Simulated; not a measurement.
# Cu, r2SCAN: a self-consistent calculation at fixed positions

Program: an electronic-structure code (development build), plane waves with its own PAW datasets. The system is an isolated atom, molecule or cluster in a periodic box.

## Input

Lengths are in Å, energies in eV and positions fractional. Keys for the starting density, mixing and convergence are left out.

```yaml
crystal:
  lattice:
    - [11.742833, 0.0, 0.0]
    - [0.0, 11.282195, 0.0]
    - [0.0, 0.0, 9.505633]
  atoms:
    - { symbol: Cu, position: [0.736815, 0.606914, 0.856435] }
kpoints:
  mp_grid: { grid: [1, 1, 1], shift: [0.0, 0.0, 0.0] }
magnetization:
  spin_polarized: false
scf:
  occupations: { method: fermi_dirac }
  lower_state_search: "off"
hamiltonian:
  pseudopotentials: { kind: paw }
  xc: r2scan
basis:
  ecutwfc: 500
```

## Result

- Free energy: -6627.0395 eV per cell, -6627.0395 eV per atom (its zero depends on the PAW datasets)
- Energy extrapolated to zero smearing: -6626.9645 eV per cell
- Valence electrons: 19
- k-points at the start of the run: 1
- Spin: not polarised

Electrons near each atom are the smooth valence density's integral over a sphere (radii in Å: Cu 1.40). The spheres may overlap, only waves up to 11 Å⁻¹ are summed, and the values aren't ionic charges.

| Atom | Electrons |
|---|---|
| Cu 1 | 17.92 |

Long-wave Fourier components of the smooth valence density, as its integral over the cell times exp(-iG·r), in electrons:

| h k l | d, Å | Re | Im |
|---|---|---|---|
| 1 0 0 | 11.743 | -1.54 | 18.5 |
| 0 1 0 | 11.282 | -14.5 | 11.6 |
| 0 0 1 | 9.506 | 11.4 | 14.4 |
| 1 1 0 | 8.136 | -10.1 | -15.1 |
| 1 -1 0 | 8.136 | 12.5 | -13.2 |
| 1 0 1 | 7.388 | -15.0 | 9.97 |
| 1 0 -1 | 7.388 | 13.2 | 12.3 |
| 0 1 1 | 7.269 | -17.5 | -4.11 |
| 0 1 -1 | 7.269 | 0.05 | 18.0 |
| 1 1 1 | 6.181 | 5.44 | -16.8 |
| 1 1 -1 | 6.181 | -17.6 | -1.41 |
| 1 -1 1 | 6.181 | 17.6 | 1.51 |
| 1 -1 -1 | 6.181 | -2.59 | -17.5 |
| 2 0 0 | 5.871 | -17.3 | -2.89 |

This state isn't known to be the ground state.
